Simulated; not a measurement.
# Mn2In2Ni4, PBE: a self-consistent calculation at fixed positions

Program: an electronic-structure code (development build), plane waves with its own PAW datasets. The cell is strained, with displaced atoms. It was generated, and needn't be a real material.

## Input

Lengths are in Å, energies in eV and positions fractional. Keys for the starting density, mixing and convergence are left out.

```yaml
crystal:
  lattice:
    - [-3.116668, 6.000625, 3.062879]
    - [3.17966, 0.009763, 3.106345]
    - [3.155142, 3.002409, 0.034281]
  atoms:
    - { symbol: Mn, position: [0.250564, 0.769677, 0.478341] }
    - { symbol: Mn, position: [0.731001, 0.242477, 0.510605] }
    - { symbol: In, position: [0.014113, 0.036622, 0.99484] }
    - { symbol: In, position: [0.476598, 0.525161, 0.991055] }
    - { symbol: Ni, position: [0.140647, 0.386479, 0.257143] }
    - { symbol: Ni, position: [0.618417, 0.867508, 0.261296] }
    - { symbol: Ni, position: [0.370537, 0.11759, 0.738566] }
    - { symbol: Ni, position: [0.881354, 0.639001, 0.748731] }
kpoints:
  mp_grid: { grid: [3, 5, 5], shift: [0.5, 0.5, 0.0] }
magnetization:
  spin_polarized: false
scf:
  occupations: { method: fermi_dirac }
  lower_state_search: "off"
hamiltonian:
  pseudopotentials: { kind: paw }
  xc: pbe
basis:
  ecutwfc: 420
```

## Result

- Free energy: -42349.4738 eV per cell, -5293.6842 eV per atom (its zero depends on the PAW datasets)
- Energy extrapolated to zero smearing: -42349.1462 eV per cell
- Valence electrons: 128
- k-points at the start of the run: 38
- Spin: not polarised

Electrons near each atom are the smooth valence density's integral over a sphere (radii in Å: Mn 1.40, In 1.40, Ni 1.38). The spheres may overlap, only waves up to 11 Å⁻¹ are summed, and the values aren't ionic charges.

| Atom | Electrons |
|---|---|
| Mn 1 | 14.43 |
| Mn 2 | 14.25 |
| In 3 | 11.68 |
| In 4 | 11.75 |
| Ni 5 | 17.71 |
| Ni 6 | 17.57 |
| Ni 7 | 17.74 |
| Ni 8 | 17.52 |

Long-wave Fourier components of the smooth valence density, as its integral over the cell times exp(-iG·r), in electrons:

| h k l | d, Å | Re | Im |
|---|---|---|---|
| 1 0 0 | 7.063 | -2.54 | -5.28 |
| 0 1 1 | 3.797 | -0.85 | 2.12 |
| 0 1 0 | 3.724 | 2.08 | 1.96 |
| 1 0 1 | 3.633 | -0.51 | 0.35 |
| 1 1 1 | 3.578 | -2.55 | -3.40 |
| 1 -1 0 | 3.563 | -5.00 | 1.65 |
| 2 0 0 | 3.531 | -7.03 | -1.38 |
| 0 0 1 | 3.527 | -8.29 | -0.01 |
| 1 -1 -1 | 3.151 | -18.9 | 3.67 |
| 1 1 0 | 3.078 | -18.8 | -0.24 |
| 2 0 1 | 2.999 | -18.9 | 7.01 |
| 1 0 -1 | 2.827 | 4.80 | -2.98 |
| 2 -1 0 | 2.822 | 2.88 | -4.21 |
| 2 1 1 | 2.807 | 1.67 | -10.7 |

This state isn't known to be the ground state.
